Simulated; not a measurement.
# La3Sn, r2SCAN: a self-consistent calculation at fixed positions

Program: an electronic-structure code (development build), plane waves with its own PAW datasets. The cell is a known structure type with other elements put in, at an estimated volume, with no exact symmetry. It was generated, and needn't be a real material.

## Input

Lengths are in Å, energies in eV and positions fractional. Keys for the starting density, mixing and convergence are left out.

```yaml
crystal:
  lattice:
    - [5.04688563, -0.00795305, -0.00316979]
    - [-0.00795305, 5.06288198, -0.00192133]
    - [-0.00316979, -0.00192133, 5.05885983]
  atoms:
    - { symbol: La, position: [0.002502, 0.516184, 0.496052] }
    - { symbol: La, position: [0.489402, 0.011989, 0.482247] }
    - { symbol: La, position: [0.462508, 0.505131, 0.994247] }
    - { symbol: Sn, position: [0.974922, 0.00135, 0.019211] }
kpoints:
  mp_grid: { grid: [4, 4, 4], shift: [0.0, 0.0, 0.5] }
magnetization:
  spin_polarized: false
scf:
  occupations: { method: fermi_dirac }
  lower_state_search: "off"
hamiltonian:
  pseudopotentials: { kind: paw }
  xc: r2scan
basis:
  ecutwfc: 500
```

## Result

- Free energy: -24834.8776 eV per cell, -6208.7194 eV per atom (its zero depends on the PAW datasets)
- Energy extrapolated to zero smearing: -24834.7927 eV per cell
- Valence electrons: 47
- k-points at the start of the run: 32
- Spin: not polarised

Electrons near each atom are the smooth valence density's integral over a sphere (radii in Å: La 1.40, Sn 1.40). The spheres may overlap, only waves up to 11 Å⁻¹ are summed, and the values aren't ionic charges.

| Atom | Electrons |
|---|---|
| La 1 | 8.29 |
| La 2 | 8.29 |
| La 3 | 8.29 |
| Sn 4 | 12.30 |

Long-wave Fourier components of the smooth valence density, as the integral over the cell of the density times exp(-iG·r), in electrons:

| h k l | d, Å | Re | Im |
|---|---|---|---|
| 0 1 0 | 5.063 | 3.97 | 0.35 |
| 0 0 1 | 5.059 | 3.91 | -2.14 |
| 1 0 0 | 5.047 | 4.03 | -0.57 |
| 1 -1 0 | 3.580 | 4.11 | 1.77 |
| 0 1 -1 | 3.580 | 4.35 | 1.71 |
| 0 1 1 | 3.577 | 4.26 | -1.82 |
| 1 0 -1 | 3.575 | 4.09 | 1.55 |
| 1 0 1 | 3.571 | 4.45 | -0.15 |
| 1 1 0 | 3.569 | 4.18 | 3.09 |
| 1 -1 -1 | 2.923 | 18.8 | 3.46 |
| 1 -1 1 | 2.922 | 18.9 | 2.84 |
| 1 1 -1 | 2.918 | 18.8 | 1.76 |
| 1 1 1 | 2.914 | 19.0 | 1.15 |
| 0 2 0 | 2.531 | 15.2 | -1.29 |

This state isn't known to be the ground state.
